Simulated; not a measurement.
# Cu4Zn2Si2Se8, PBE: a self-consistent calculation at fixed positions

Program: an electronic-structure code (development build), plane waves with its own PAW datasets. The cell is a known structure type with other elements put in, at an estimated volume. It was generated, and needn't be a real material.

## Input

Lengths are in Å, energies in eV and positions fractional. Keys for the starting density, mixing and convergence are left out.

```yaml
crystal:
  lattice:
    - [7.808801, 0.0, 0.0]
    - [0.0, 6.719701, 0.0]
    - [0.0, 0.0, 6.445983]
  atoms:
    - { symbol: Cu, position: [0.24741, 0.17426, 0.33723] }
    - { symbol: Cu, position: [0.25259, 0.82574, 0.83723] }
    - { symbol: Cu, position: [0.75259, 0.17426, 0.33723] }
    - { symbol: Cu, position: [0.74741, 0.82574, 0.83723] }
    - { symbol: Zn, position: [0.0, 0.34747, 0.84124] }
    - { symbol: Zn, position: [0.5, 0.65253, 0.34124] }
    - { symbol: Si, position: [0.0, 0.6743, 0.3451] }
    - { symbol: Si, position: [0.5, 0.3257, 0.8451] }
    - { symbol: Se, position: [0.0, 0.3611, 0.4632] }
    - { symbol: Se, position: [0.5, 0.6389, 0.9632] }
    - { symbol: Se, position: [0.0, 0.6784, 0.9961] }
    - { symbol: Se, position: [0.5, 0.3216, 0.4961] }
    - { symbol: Se, position: [0.26269, 0.1724, 0.9589] }
    - { symbol: Se, position: [0.23731, 0.8276, 0.4589] }
    - { symbol: Se, position: [0.73731, 0.1724, 0.9589] }
    - { symbol: Se, position: [0.76269, 0.8276, 0.4589] }
kpoints:
  mp_grid: { grid: [3, 3, 3], shift: [0.0, 0.0, 0.5] }
magnetization:
  spin_polarized: false
scf:
  occupations: { method: gaussian, width: 0.0101 }
  lower_state_search: "off"
hamiltonian:
  pseudopotentials: { kind: paw }
  xc: pbe
basis:
  ecutwfc: 420
```

## Result

- Free energy: -78168.9177 eV per cell, -4885.5574 eV per atom (its zero depends on the PAW datasets)
- Energy extrapolated to zero smearing: -78168.9177 eV per cell
- Valence electrons: 236
- k-points at the start of the run: 8
- Spin: not polarised

Electrons near each atom are the smooth valence density's integral over a sphere (radii in Å: Cu 1.40, Zn 1.40, Si 1.40, Se 1.40). The spheres may overlap, only waves up to 11 Å⁻¹ are summed, and the values aren't ionic charges.

| Atom | Electrons |
|---|---|
| Cu 1 | 18.57 |
| Cu 2 | 18.57 |
| Cu 3 | 18.57 |
| Cu 4 | 18.57 |
| Zn 5 | 11.31 |
| Zn 6 | 11.31 |
| Si 7 | 3.82 |
| Si 8 | 3.82 |
| Se 9 | 15.29 |
| Se 10 | 15.29 |
| Se 11 | 15.24 |
| Se 12 | 15.24 |
| Se 13 | 15.24 |
| Se 14 | 15.24 |
| Se 15 | 15.24 |
| Se 16 | 15.24 |

Long-wave Fourier components of the smooth valence density, as its integral over the cell times exp(-iG·r), in electrons:

| h k l | d, Å | Re | Im |
|---|---|---|---|
| 0 1 0 | 6.720 | 13.2 | 0.00 |
| 1 1 0 | 5.093 | 0.00 | -5.92 |
| 1 -1 0 | 5.093 | 0.00 | 5.92 |
| 1 0 1 | 4.971 | 4.34 | 5.60 |
| 1 0 -1 | 4.971 | 4.34 | -5.60 |
| 0 1 1 | 4.652 | -27.1 | 18.4 |
| 0 1 -1 | 4.652 | 27.1 | 18.4 |
| 1 1 1 | 3.996 | -2.30 | -5.27 |
| 1 1 -1 | 3.996 | -2.30 | 5.27 |
| 1 -1 1 | 3.996 | -2.30 | -5.27 |
| 1 -1 -1 | 3.996 | -2.30 | 5.27 |
| 2 0 0 | 3.904 | -41.4 | 0.00 |
| 2 1 0 | 3.376 | -86.3 | 0.00 |
| 2 -1 0 | 3.376 | -86.3 | 0.00 |

This state isn't known to be the ground state.
